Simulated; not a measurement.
# KF3CoGaFe3, a composed functional: a self-consistent calculation at fixed positions

Program: an electronic-structure code (development build), plane waves with its own PAW datasets. The cell is a stack of two films. It was generated, and needn't be a real material.

## Input

Lengths are in Å, energies in eV and positions fractional. Keys for the starting density, mixing and convergence are left out.

```yaml
crystal:
  lattice:
    - [3.927558, 0.033375, -0.03217]
    - [0.033375, 3.978426, 0.086048]
    - [-0.072427, 0.193727, 8.673402]
  atoms:
    - { symbol: K, position: [0.865795, 0.754762, 0.149363] }
    - { symbol: F, position: [0.956041, 0.346993, 0.371933] }
    - { symbol: F, position: [0.345814, 0.847834, 0.394111] }
    - { symbol: F, position: [0.338365, 0.300614, 0.116369] }
    - { symbol: Co, position: [0.332699, 0.311617, 0.368153] }
    - { symbol: Ga, position: [0.209641, 0.233033, 0.874189] }
    - { symbol: Fe, position: [0.730414, 0.146903, 0.687423] }
    - { symbol: Fe, position: [0.689827, 0.65652, 0.864878] }
    - { symbol: Fe, position: [0.140868, 0.642232, 0.703306] }
kpoints:
  mp_grid: { grid: [5, 5, 2], shift: [0.5, 0.0, 0.5] }
magnetization:
  spin_polarized: false
scf:
  occupations: { method: fermi_dirac, width: 0.0775 }
  lower_state_search: "off"
hamiltonian:
  pseudopotentials: { kind: paw }
  xc:
    exchange: { pbe: { weight: 1.0, kappa: 1.166, mu: 0.1764 } }
    correlation: { pbe: { weight: 1.0, beta: 0.0516 } }
basis:
  ecutwfc: 420
```

## Result

- Free energy: -26235.5541 eV per cell, -2915.0616 eV per atom (its zero depends on the PAW datasets)
- Energy extrapolated to zero smearing: -26235.3713 eV per cell
- Valence electrons: 108
- k-points at the start of the run: 25
- Spin: not polarised

Electrons near each atom are the smooth valence density's integral over a sphere (radii in Å: K 1.40, F 0.96, Co 1.39, Ga 1.40, Fe 1.40). The spheres may overlap, only waves up to 11 Å⁻¹ are summed, and the values aren't ionic charges.

| Atom | Electrons |
|---|---|
| K 1 | 7.94 |
| F 2 | 7.03 |
| F 3 | 6.70 |
| F 4 | 6.68 |
| Co 5 | 18.41 |
| Ga 6 | 12.31 |
| Fe 7 | 15.45 |
| Fe 8 | 15.72 |
| Fe 9 | 15.70 |

Long-wave Fourier components of the smooth valence density, as its integral over the cell times exp(-iG·r), in electrons:

| h k l | d, Å | Re | Im |
|---|---|---|---|
| 0 0 1 | 8.666 | -2.67 | 16.8 |
| 0 0 2 | 4.333 | -24.0 | 21.4 |
| 0 1 0 | 3.975 | -13.5 | -12.2 |
| 1 0 0 | 3.927 | 0.79 | -11.1 |
| 0 1 1 | 3.675 | -12.4 | 8.45 |
| 1 0 -1 | 3.600 | 14.8 | 2.13 |
| 0 1 -1 | 3.554 | 7.06 | 8.04 |
| 1 0 1 | 3.554 | -14.2 | 14.8 |
| 0 1 2 | 2.996 | 12.2 | -11.4 |
| 1 0 -2 | 2.935 | -20.1 | 5.29 |
| 0 0 3 | 2.889 | 11.1 | -21.1 |
| 1 0 2 | 2.885 | 7.54 | -12.6 |
| 0 1 -2 | 2.867 | -6.05 | 7.32 |
| 1 1 0 | 2.818 | -18.7 | 13.3 |

This state isn't known to be the ground state.
